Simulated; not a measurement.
# Si6Au4Lu6, PBE: a self-consistent calculation at fixed positions

Program: an electronic-structure code (development build), plane waves with its own PAW datasets. The cell is a known structure type with other elements put in, at an estimated volume. It was generated, and needn't be a real material.

## Input

Lengths are in Å, energies in eV and positions fractional. Keys for the starting density, mixing and convergence are left out.

```yaml
crystal:
  lattice:
    - [6.642202, 0.0, 0.0]
    - [0.0, 6.642202, 0.0]
    - [0.0, 0.0, 6.761773]
  atoms:
    - { symbol: Si, position: [0.25, 0.25, 0.25] }
    - { symbol: Si, position: [0.25, 0.25, 0.75] }
    - { symbol: Si, position: [0.75, 0.75, 0.75] }
    - { symbol: Si, position: [0.75, 0.75, 0.25] }
    - { symbol: Au, position: [0.0, 0.0, 0.0] }
    - { symbol: Au, position: [0.5, 0.0, 0.5] }
    - { symbol: Au, position: [0.5, 0.5, 0.0] }
    - { symbol: Au, position: [0.0, 0.5, 0.5] }
    - { symbol: Lu, position: [0.0, 0.0, 0.5] }
    - { symbol: Lu, position: [0.5, 0.0, 0.0] }
    - { symbol: Lu, position: [0.5, 0.5, 0.5] }
    - { symbol: Lu, position: [0.0, 0.5, 0.0] }
    - { symbol: Si, position: [0.25, 0.75, 0.25] }
    - { symbol: Si, position: [0.75, 0.25, 0.75] }
    - { symbol: Lu, position: [0.75, 0.25, 0.25] }
    - { symbol: Lu, position: [0.25, 0.75, 0.75] }
kpoints:
  mp_grid: { grid: [3, 3, 3], shift: [0.0, 0.0, 0.0] }
magnetization:
  spin_polarized: false
scf:
  occupations: { method: gaussian, width: 0.0519 }
  lower_state_search: "off"
hamiltonian:
  pseudopotentials: { kind: paw }
  xc: pbe
basis:
  ecutwfc: 420
```

## Result

- Free energy: -144806.0981 eV per cell, -9050.3811 eV per atom (its zero depends on the PAW datasets)
- Energy extrapolated to zero smearing: -144806.0859 eV per cell
- Valence electrons: 250
- k-points at the start of the run: 6
- Spin: not polarised

Electrons near each atom are the smooth valence density's integral over a sphere (radii in Å: Si 1.40, Au 1.40, Lu 1.40). The spheres may overlap, only waves up to 11 Å⁻¹ are summed, and the values aren't ionic charges.

| Atom | Electrons |
|---|---|
| Si 1 | 3.20 |
| Si 2 | 3.20 |
| Si 3 | 3.20 |
| Si 4 | 3.20 |
| Au 5 | 17.89 |
| Au 6 | 17.89 |
| Au 7 | 17.89 |
| Au 8 | 17.89 |
| Lu 9 | 23.12 |
| Lu 10 | 23.12 |
| Lu 11 | 23.12 |
| Lu 12 | 23.12 |
| Si 13 | 3.19 |
| Si 14 | 3.19 |
| Lu 15 | 23.20 |
| Lu 16 | 23.20 |

Long-wave Fourier components of the smooth valence density, as its integral over the cell times exp(-iG·r), in electrons:

| h k l | d, Å | Re | Im |
|---|---|---|---|
| 0 1 1 | 4.739 | -37.2 | 0.00 |
| 0 1 -1 | 4.739 | 37.2 | 0.00 |
| 1 0 1 | 4.739 | 37.2 | 0.00 |
| 1 0 -1 | 4.739 | -37.2 | 0.00 |
| 1 1 0 | 4.697 | 37.2 | 0.00 |
| 1 -1 0 | 4.697 | -37.2 | 0.00 |
| 1 1 1 | 3.857 | -21.9 | 0.00 |
| 1 1 -1 | 3.857 | -21.9 | 0.00 |
| 1 -1 1 | 3.857 | -21.9 | 0.00 |
| 1 -1 -1 | 3.857 | -21.9 | 0.00 |
| 0 0 2 | 3.381 | 79.5 | 0.00 |
| 0 2 0 | 3.321 | 78.9 | 0.00 |
| 2 0 0 | 3.321 | 78.9 | 0.00 |
| 1 1 2 | 2.744 | -30.8 | 0.00 |

This state isn't known to be the ground state.
